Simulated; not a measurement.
# O7Zn2V2, PBE +U: a self-consistent calculation at fixed positions

Program: an electronic-structure code (development build), plane waves with its own PAW datasets. The cell matches entry 1537547 of the Crystallography Open Database, at 1.000 times its volume per atom.

## Input

Lengths are in Å, energies in eV and positions fractional. Keys for the starting density, mixing and convergence are left out.

```yaml
crystal:
  lattice:
    - [3.46599338, 4.21944846, 0.0]
    - [3.46599338, -4.21944846, 0.0]
    - [1.57776594, 0.0, -4.77856513]
  atoms:
    - { symbol: O, position: [0.4091, 0.4091, 0.795] }
    - { symbol: O, position: [0.5909, 0.5909, 0.205] }
    - { symbol: O, position: [0.367, 0.0632, 0.2915] }
    - { symbol: O, position: [0.9368, 0.633, 0.7085] }
    - { symbol: O, position: [0.633, 0.9368, 0.7085] }
    - { symbol: O, position: [0.0632, 0.367, 0.2915] }
    - { symbol: Zn, position: [0.3158, 0.6842, 0.5] }
    - { symbol: Zn, position: [0.6842, 0.3158, 0.5] }
    - { symbol: V, position: [0.2174, 0.2174, 0.0951] }
    - { symbol: V, position: [0.7826, 0.7826, 0.9049] }
    - { symbol: O, position: [0.0, 0.0, 0.0] }
kpoints:
  mp_grid: { grid: [4, 4, 4], shift: [0.0, 0.0, 0.0] }
magnetization:
  spin_polarized: true
scf:
  occupations: { method: tetrahedron }
hamiltonian:
  pseudopotentials: { kind: paw }
  xc: pbe
  hubbard:
    projectors: all-electron-ortho-atomic
    sites: [{ species: V, l: d, u_eff: 5.62 }]
basis:
  ecutwfc: 420
```

## Result

- Free energy: -16426.4751 eV per cell, -1493.3159 eV per atom (its zero depends on the PAW datasets)
- Valence electrons: 92
- k-points at the start of the run: 24
- Spin: collinear, with every site's spin moment under 0.01 μB

Electrons near each atom are the smooth valence density's integral over a sphere (radii in Å: O 0.95, Zn 1.40, V 1.40). The spheres may overlap, only waves up to 11 Å⁻¹ are summed, and the values aren't ionic charges.

| Atom | Electrons |
|---|---|
| O 1 | 5.80 |
| O 2 | 5.80 |
| O 3 | 5.81 |
| O 4 | 5.81 |
| O 5 | 5.81 |
| O 6 | 5.81 |
| Zn 7 | 11.22 |
| Zn 8 | 11.22 |
| V 9 | 15.58 |
| V 10 | 15.58 |
| O 11 | 5.88 |

Long-wave Fourier components of the smooth valence density, as the integral over the cell of the density times exp(-iG·r), in electrons:

| h k l | d, Å | Re | Im |
|---|---|---|---|
| 0 1 0 | 5.190 | -4.90 | 0.00 |
| 1 0 0 | 5.190 | -4.90 | 0.00 |
| 0 0 1 | 4.779 | -0.10 | 0.00 |
| 1 -1 0 | 4.219 | 15.4 | 0.00 |
| 0 1 1 | 4.050 | -3.60 | 0.00 |
| 1 0 1 | 4.050 | -3.60 | 0.00 |
| 1 1 0 | 3.291 | -6.91 | 0.00 |
| 1 1 1 | 3.224 | -39.8 | 0.00 |
| 1 -1 1 | 3.163 | 34.2 | 0.00 |
| 1 -1 -1 | 3.163 | 34.2 | 0.00 |
| 0 1 -1 | 3.149 | 26.1 | 0.00 |
| 1 0 -1 | 3.149 | 26.1 | 0.00 |
| 0 2 0 | 2.595 | -11.6 | 0.00 |
| 2 0 0 | 2.595 | -11.6 | 0.00 |

This state isn't known to be the ground state.
